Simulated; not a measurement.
# Te4Pr2, PBEsol: a self-consistent calculation at fixed positions

Program: an electronic-structure code (development build), plane waves with its own PAW datasets. The system is an isolated atom, molecule or cluster in a periodic box.

## Input

Lengths are in Å, energies in eV and positions fractional. Keys for the starting density, mixing and convergence are left out.

```yaml
crystal:
  lattice:
    - [17.677983, 0.0, 0.0]
    - [0.0, 15.308859, 0.0]
    - [0.0, 0.0, 15.2199]
  atoms:
    - { symbol: Te, position: [0.465104515, 0.464917905, 0.370975401] }
    - { symbol: Pr, position: [0.532873664, 0.5358384, 0.538388616] }
    - { symbol: Pr, position: [0.319392137, 0.570131975, 0.421090791] }
    - { symbol: Te, position: [0.680607863, 0.433477568, 0.494307592] }
    - { symbol: Te, position: [0.484465186, 0.368819701, 0.629024599] }
    - { symbol: Te, position: [0.391025612, 0.631180299, 0.583998731] }
kpoints:
  mp_grid: { grid: [1, 1, 1], shift: [0.0, 0.0, 0.0] }
magnetization:
  spin_polarized: false
scf:
  occupations: { method: gaussian, width: 0.0216 }
  lower_state_search: "off"
hamiltonian:
  pseudopotentials: { kind: paw }
  xc: pbesol
basis:
  ecutwfc: 420
```

## Result

- Free energy: -41285.4492 eV per cell, -6880.9082 eV per atom (its zero depends on the PAW datasets)
- Energy extrapolated to zero smearing: -41285.4328 eV per cell
- Valence electrons: 90
- k-points at the start of the run: 1
- Spin: not polarised

Electrons near each atom are the smooth valence density's integral over a sphere (radii in Å: Te 1.40, Pr 1.40). The spheres may overlap, only waves up to 11 Å⁻¹ are summed, and the values aren't ionic charges.

| Atom | Electrons |
|---|---|
| Te 1 | 14.07 |
| Pr 2 | 10.39 |
| Pr 3 | 10.44 |
| Te 4 | 13.96 |
| Te 5 | 13.97 |
| Te 6 | 14.16 |

Long-wave Fourier components of the smooth valence density, as its integral over the cell times exp(-iG·r), in electrons:

| h k l | d, Å | Re | Im |
|---|---|---|---|
| 1 0 0 | 17.678 | -67.7 | -9.03 |
| 0 1 0 | 15.309 | -74.1 | -2.19 |
| 0 0 1 | 15.220 | -73.6 | 4.70 |
| 1 1 0 | 11.573 | 70.4 | 9.11 |
| 1 -1 0 | 11.573 | 40.3 | 1.42 |
| 1 0 1 | 11.534 | 52.4 | -1.63 |
| 1 0 -1 | 11.534 | 55.0 | 11.1 |
| 0 1 1 | 10.793 | 62.5 | 0.53 |
| 0 1 -1 | 10.793 | 59.5 | -0.99 |
| 1 1 1 | 9.212 | -56.9 | -0.43 |
| 1 1 -1 | 9.212 | -59.0 | -4.92 |
| 1 -1 1 | 9.212 | -26.0 | -0.87 |
| 1 -1 -1 | 9.212 | -34.8 | -1.26 |
| 2 0 0 | 8.839 | 25.1 | 17.0 |

This state isn't known to be the ground state.
